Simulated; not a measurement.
# F6Cs2SiK, PBE: a self-consistent calculation at fixed positions

Program: an electronic-structure code (development build), plane waves with its own PAW datasets. The cell is a known structure type with other elements put in, at an estimated volume. It was generated, and needn't be a real material.

## Input

Lengths are in Å, energies in eV and positions fractional. Keys for the starting density, mixing and convergence are left out.

```yaml
crystal:
  lattice:
    - [0.0, 6.10765, 0.0]
    - [6.10765, 0.0, 0.0]
    - [3.053825, 3.053825, -4.477049]
  atoms:
    - { symbol: F, position: [0.218, 0.218, 0.564] }
    - { symbol: F, position: [0.782, 0.782, 0.436] }
    - { symbol: F, position: [0.21, 0.21, 0.0] }
    - { symbol: F, position: [0.21, 0.79, 0.0] }
    - { symbol: F, position: [0.79, 0.79, 0.0] }
    - { symbol: F, position: [0.79, 0.21, 0.0] }
    - { symbol: Cs, position: [0.25, 0.75, 0.5] }
    - { symbol: Cs, position: [0.75, 0.25, 0.5] }
    - { symbol: Si, position: [0.0, 0.0, 0.0] }
    - { symbol: K, position: [0.5, 0.5, 0.0] }
kpoints:
  mp_grid: { grid: [4, 4, 4], shift: [0.0, 0.0, 0.0] }
magnetization:
  spin_polarized: false
scf:
  occupations: { method: gaussian, width: 0.1446 }
  lower_state_search: "off"
hamiltonian:
  pseudopotentials: { kind: paw }
  xc: pbe
basis:
  ecutwfc: 420
```

## Result

- Free energy: -18374.4969 eV per cell, -1837.4497 eV per atom (its zero depends on the PAW datasets)
- Energy extrapolated to zero smearing: -18374.4712 eV per cell
- Valence electrons: 73
- k-points at the start of the run: 13
- Spin: not polarised

Electrons near each atom are the smooth valence density's integral over a sphere (radii in Å: F 0.96, Cs 1.40, Si 1.40, K 1.40). The spheres may overlap, only waves up to 11 Å⁻¹ are summed, and the values aren't ionic charges.

| Atom | Electrons |
|---|---|
| F 1 | 6.72 |
| F 2 | 6.72 |
| F 3 | 6.75 |
| F 4 | 6.75 |
| F 5 | 6.75 |
| F 6 | 6.75 |
| Cs 7 | 6.72 |
| Cs 8 | 6.72 |
| Si 9 | 5.06 |
| K 10 | 7.95 |

Long-wave Fourier components of the smooth valence density, as its integral over the cell times exp(-iG·r), in electrons:

| h k l | d, Å | Re | Im |
|---|---|---|---|
| 0 1 0 | 5.046 | 4.33 | 0.00 |
| 0 1 1 | 5.046 | 4.33 | 0.00 |
| 1 0 0 | 5.046 | 4.33 | 0.00 |
| 1 0 1 | 5.046 | 4.33 | 0.00 |
| 0 0 1 | 4.477 | 11.7 | 0.00 |
| 1 1 1 | 4.319 | 12.4 | 0.00 |
| 1 -1 0 | 4.319 | 12.4 | 0.00 |
| 1 1 0 | 3.108 | 3.68 | 0.00 |
| 1 1 2 | 3.108 | 3.68 | 0.00 |
| 1 -1 1 | 3.108 | 3.68 | 0.00 |
| 1 -1 -1 | 3.108 | 3.68 | 0.00 |
| 0 2 1 | 3.054 | 3.96 | 0.00 |
| 2 0 1 | 3.054 | 3.96 | 0.00 |
| 0 1 -1 | 2.682 | -4.65 | 0.00 |

This state isn't known to be the ground state.
